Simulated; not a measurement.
# Sr2N4H8, PBE: a self-consistent calculation at fixed positions

Program: an electronic-structure code (development build), plane waves with its own PAW datasets. The cell is strained, with displaced atoms. It was generated, and needn't be a real material.

## Input

Lengths are in Å, energies in eV and positions fractional. Keys for the starting density, mixing and convergence are left out.

```yaml
crystal:
  lattice:
    - [-0.007452, 5.403208, -0.012366]
    - [5.36297, -0.007452, 0.028233]
    - [2.649505, 2.710253, -5.359648]
  atoms:
    - { symbol: Sr, position: [0.986642, 0.016701, 0.990314] }
    - { symbol: Sr, position: [0.73258, 0.256463, 0.494324] }
    - { symbol: "N", position: [0.231574, 0.241693, 0.502558] }
    - { symbol: "N", position: [0.975947, 0.475839, 0.024197] }
    - { symbol: "N", position: [0.500833, 0.997705, 0.979679] }
    - { symbol: "N", position: [0.746529, 0.75471, 0.478613] }
    - { symbol: H, position: [0.876203, 0.686697, 0.599452] }
    - { symbol: H, position: [0.44784, 0.798153, 0.09271] }
    - { symbol: H, position: [0.540442, 0.727045, 0.596544] }
    - { symbol: H, position: [0.465734, 0.108229, 0.118309] }
    - { symbol: H, position: [0.898379, 0.556738, 0.895807] }
    - { symbol: H, position: [0.287465, 0.132015, 0.401003] }
    - { symbol: H, position: [0.222596, 0.569951, 0.871925] }
    - { symbol: H, position: [0.291275, 0.471099, 0.405587] }
kpoints:
  mp_grid: { grid: [4, 4, 4], shift: [0.5, 0.5, 0.5] }
magnetization:
  spin_polarized: false
scf:
  occupations: { method: fermi_dirac }
  lower_state_search: "off"
hamiltonian:
  pseudopotentials: { kind: paw }
  xc: pbe
basis:
  ecutwfc: 420
```

## Result

- Free energy: -8757.3325 eV per cell, -625.5237 eV per atom (its zero depends on the PAW datasets)
- Energy extrapolated to zero smearing: -8757.3325 eV per cell
- Valence electrons: 48
- k-points at the start of the run: 32
- Spin: not polarised

Electrons near each atom are the smooth valence density's integral over a sphere (radii in Å: Sr 1.40, N 1.02, H 0.66). The spheres may overlap, only waves up to 11 Å⁻¹ are summed, and the values aren't ionic charges.

| Atom | Electrons |
|---|---|
| Sr 1 | 8.09 |
| Sr 2 | 8.10 |
| N 3 | 5.17 |
| N 4 | 5.05 |
| N 5 | 5.10 |
| N 6 | 5.06 |
| H 7 | 0.69 |
| H 8 | 1.04 |
| H 9 | 0.96 |
| H 10 | 0.70 |
| H 11 | 0.94 |
| H 12 | 0.97 |
| H 13 | 0.69 |
| H 14 | 0.82 |

Long-wave Fourier components of the smooth valence density, as its integral over the cell times exp(-iG·r), in electrons:

| h k l | d, Å | Re | Im |
|---|---|---|---|
| 0 0 1 | 5.367 | -0.19 | -0.37 |
| 1 0 1 | 4.835 | 6.99 | -4.99 |
| 0 1 0 | 4.818 | 6.01 | -6.92 |
| 1 0 0 | 4.817 | 5.42 | 6.95 |
| 0 1 1 | 4.777 | 5.95 | 5.99 |
| 1 -1 0 | 3.811 | -0.34 | 0.83 |
| 1 1 1 | 3.801 | 0.10 | -0.34 |
| 1 -1 1 | 3.123 | -6.93 | 1.32 |
| 1 1 0 | 3.108 | -6.62 | -1.44 |
| 1 1 2 | 3.096 | -6.45 | -1.23 |
| 1 -1 -1 | 3.092 | -6.61 | 1.20 |
| 0 1 -1 | 2.991 | 5.46 | 3.75 |
| 1 0 2 | 2.990 | 4.17 | 5.27 |
| 1 0 -1 | 2.977 | 4.84 | -4.02 |

This state isn't known to be the ground state.
